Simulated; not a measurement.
# O2Er2Se, PBE: a self-consistent calculation at fixed positions

Program: an electronic-structure code (development build), plane waves with its own PAW datasets. The cell is strained, with displaced atoms. It was generated, and needn't be a real material.

## Input

Lengths are in Å, energies in eV and positions fractional. Keys for the starting density, mixing and convergence are left out.

```yaml
crystal:
  lattice:
    - [4.028195, -0.019156, -0.018108]
    - [-2.030687, 3.264473, 0.103488]
    - [-0.0322, 0.193903, 7.015852]
  atoms:
    - { symbol: O, position: [0.322634, 0.665317, 0.627104] }
    - { symbol: O, position: [0.70701, 0.37858, 0.407601] }
    - { symbol: Er, position: [0.273145, 0.67873, 0.313778], spin: 3.0 }
    - { symbol: Er, position: [0.755734, 0.419343, 0.721462], spin: -3.0 }
    - { symbol: Se, position: [0.978723, 0.950637, 0.016408] }
kpoints:
  mp_grid: { grid: [5, 6, 3], shift: [0.5, 0.0, 0.0] }
magnetization:
  spin_polarized: true
scf:
  occupations: { method: fermi_dirac }
hamiltonian:
  pseudopotentials: { kind: paw }
  xc: pbe
basis:
  ecutwfc: 420
```

## Result

- Free energy: -30786.6945 eV per cell, -6157.3389 eV per atom (its zero depends on the PAW datasets)
- Energy extrapolated to zero smearing: -30786.6606 eV per cell
- Valence electrons: 72
- k-points at the start of the run: 46
- Spin: collinear
- Total spin moment of the cell: about 0.0 μB

Electrons near each atom are the smooth valence density's integral over a sphere (radii in Å: O 0.95, Er 1.40, Se 1.40). The spheres may overlap, only waves up to 11 Å⁻¹ are summed, and the values aren't ionic charges. The spin moments are the program's own, from other spheres that don't overlap.

| Atom | Electrons | Spin moment, μB |
|---|---|---|
| O 1 | 5.72 | -0.01 |
| O 2 | 5.73 | 0.01 |
| Er 3 | 20.07 | 2.76 |
| Er 4 | 20.03 | -2.77 |
| Se 5 | 15.10 | -0.01 |

Long-wave Fourier components of the smooth valence density, as its integral over the cell times exp(-iG·r), in electrons:

| h k l | d, Å | Re | Im |
|---|---|---|---|
| 0 0 1 | 7.007 | -5.36 | 0.70 |
| 0 0 2 | 3.503 | -12.1 | 2.93 |
| 1 -1 0 | 3.439 | -14.5 | -6.97 |
| 1 0 0 | 3.410 | 6.49 | 2.07 |
| 0 1 0 | 3.251 | -14.9 | 10.7 |
| 1 -1 -1 | 3.134 | 6.03 | -4.26 |
| 1 0 1 | 3.093 | -7.98 | 4.25 |
| 1 -1 1 | 3.042 | 35.1 | -0.20 |
| 1 0 -1 | 3.039 | 36.0 | 3.10 |
| 0 1 1 | 3.015 | 34.3 | -8.23 |
| 0 1 -1 | 2.887 | 4.62 | 6.84 |
| 1 -1 -2 | 2.501 | 24.7 | 8.79 |
| 1 0 2 | 2.471 | 16.2 | -2.87 |
| 0 1 2 | 2.453 | 17.8 | -3.00 |

This state isn't known to be the ground state. An open f shell has many self-consistent states, and a run often ends in a higher one.
